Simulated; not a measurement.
# B5Os3Pr2, PBE: a self-consistent calculation at fixed positions

Program: an electronic-structure code (development build), plane waves with its own PAW datasets. The cell is a known structure type with other elements put in, then strained and with its atoms displaced. It was generated, and needn't be a real material.

## Input

Lengths are in Å, energies in eV and positions fractional. Keys for the starting density, mixing and convergence are left out.

```yaml
crystal:
  lattice:
    - [0.05389, 4.176239, -0.032063]
    - [0.443621, -2.121505, 5.441897]
    - [6.786262, -1.999999, -0.129352]
  atoms:
    - { symbol: B, position: [0.346676, 0.965838, 0.288096] }
    - { symbol: B, position: [0.13195, 0.003862, 0.703243] }
    - { symbol: B, position: [0.473965, 0.991259, 0.897771] }
    - { symbol: B, position: [0.575882, 0.006381, 0.103281] }
    - { symbol: B, position: [0.690934, 0.480712, 0.505354] }
    - { symbol: Os, position: [0.896988, 0.847973, 0.396083] }
    - { symbol: Os, position: [0.59483, 0.126092, 0.584314] }
    - { symbol: Os, position: [0.017827, 0.000792, 0.033655] }
    - { symbol: Pr, position: [0.068446, 0.454608, 0.237123] }
    - { symbol: Pr, position: [0.365985, 0.54014, 0.753213] }
kpoints:
  mp_grid: { grid: [5, 4, 3], shift: [0.5, 0.5, 0.5] }
magnetization:
  spin_polarized: false
scf:
  occupations: { method: fermi_dirac }
  lower_state_search: "off"
hamiltonian:
  pseudopotentials: { kind: paw }
  xc: pbe
basis:
  ecutwfc: 420
```

## Result

- Free energy: -48802.5525 eV per cell, -4880.2552 eV per atom (its zero depends on the PAW datasets)
- Energy extrapolated to zero smearing: -48802.0872 eV per cell
- Valence electrons: 89
- k-points at the start of the run: 30
- Spin: not polarised

Electrons near each atom are the smooth valence density's integral over a sphere (radii in Å: B 1.15, Os 1.40, Pr 1.40). The spheres may overlap, only waves up to 11 Å⁻¹ are summed, and the values aren't ionic charges.

| Atom | Electrons |
|---|---|
| B 1 | 3.39 |
| B 2 | 2.95 |
| B 3 | 3.54 |
| B 4 | 3.70 |
| B 5 | 3.11 |
| Os 6 | 15.04 |
| Os 7 | 15.02 |
| Os 8 | 15.23 |
| Pr 9 | 10.43 |
| Pr 10 | 10.41 |

Long-wave Fourier components of the smooth valence density, as its integral over the cell times exp(-iG·r), in electrons:

| h k l | d, Å | Re | Im |
|---|---|---|---|
| 0 0 1 | 6.798 | -8.51 | -4.39 |
| 0 1 0 | 5.434 | 18.7 | 1.20 |
| 0 1 1 | 4.387 | 9.00 | -3.09 |
| 0 1 -1 | 4.116 | -3.55 | 2.16 |
| 1 0 0 | 3.778 | 8.52 | 2.46 |
| 1 -1 0 | 3.765 | 5.35 | 0.81 |
| 1 -1 -1 | 3.761 | 10.3 | 9.73 |
| 1 0 -1 | 3.683 | 6.24 | 8.83 |
| 0 0 2 | 3.399 | 3.65 | -4.38 |
| 1 0 1 | 3.020 | 11.0 | -28.0 |
| 0 1 2 | 2.970 | 7.06 | -5.14 |
| 1 -1 1 | 2.966 | 5.00 | 2.40 |
| 1 -1 -2 | 2.961 | 5.76 | -22.2 |
| 1 0 -2 | 2.879 | 4.26 | 4.55 |

This state isn't known to be the ground state.
